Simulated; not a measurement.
# MoO4, PBE: a self-consistent calculation at fixed positions

Program: an electronic-structure code (development build), plane waves with its own PAW datasets. The system is an isolated atom, molecule or cluster in a periodic box.

## Input

Lengths are in Å, energies in eV and positions fractional. Keys for the starting density, mixing and convergence are left out.

```yaml
crystal:
  lattice:
    - [9.98049, 0.0, 0.0]
    - [0.0, 10.303158, 0.0]
    - [0.0, 0.0, 10.118024]
  atoms:
    - { symbol: Mo, position: [0.553914756, 0.515099808, 0.526153665], spin: 2 }
    - { symbol: O, position: [0.627757385, 0.63941504, 0.632817261] }
    - { symbol: O, position: [0.372242615, 0.524937034, 0.547767622] }
    - { symbol: O, position: [0.622075018, 0.36058496, 0.57959953] }
    - { symbol: O, position: [0.590995446, 0.537644858, 0.367182739] }
kpoints:
  mp_grid: { grid: [1, 1, 1], shift: [0.0, 0.0, 0.0] }
magnetization:
  spin_polarized: true
scf:
  occupations: { method: fermi_dirac }
hamiltonian:
  pseudopotentials: { kind: paw }
  xc: pbe
basis:
  ecutwfc: 420
```

## Result

- Free energy: -7219.8615 eV per cell, -1443.9723 eV per atom (its zero depends on the PAW datasets)
- Energy extrapolated to zero smearing: -7219.7623 eV per cell
- Valence electrons: 38
- k-points at the start of the run: 1
- Spin: collinear
- Total spin moment of the cell: about -2.0 μB

Electrons near each atom are the smooth valence density's integral over a sphere (radii in Å: Mo 1.40, O 0.95). The spheres may overlap, only waves up to 11 Å⁻¹ are summed, and the values aren't ionic charges. The spin moments are the program's own, from other spheres that don't overlap.

| Atom | Electrons | Spin moment, μB |
|---|---|---|
| Mo 1 | 14.36 | 0.09 |
| O 2 | 5.46 | -0.56 |
| O 3 | 5.47 | -0.55 |
| O 4 | 5.49 | -0.51 |
| O 5 | 5.71 | -0.15 |

Long-wave Fourier components of the smooth valence density, as its integral over the cell times exp(-iG·r), in electrons:

| h k l | d, Å | Re | Im |
|---|---|---|---|
| 0 1 0 | 10.303 | -31.9 | 3.53 |
| 0 0 1 | 10.118 | -31.3 | 6.67 |
| 1 0 0 | 9.980 | -29.4 | 11.6 |
| 0 1 1 | 7.219 | 26.0 | -5.88 |
| 0 1 -1 | 7.219 | 27.2 | 1.97 |
| 1 1 0 | 7.169 | 24.5 | -10.8 |
| 1 -1 0 | 7.169 | 25.6 | -5.36 |
| 1 0 1 | 7.105 | 22.3 | -12.7 |
| 1 0 -1 | 7.105 | 26.5 | -3.96 |
| 1 1 1 | 5.849 | -20.9 | 9.62 |
| 1 1 -1 | 5.849 | -22.0 | 5.02 |
| 1 -1 1 | 5.849 | -20.7 | 6.85 |
| 1 -1 -1 | 5.849 | -20.8 | 1.43 |
| 0 2 0 | 5.152 | 18.6 | -6.23 |

This state isn't known to be the ground state.
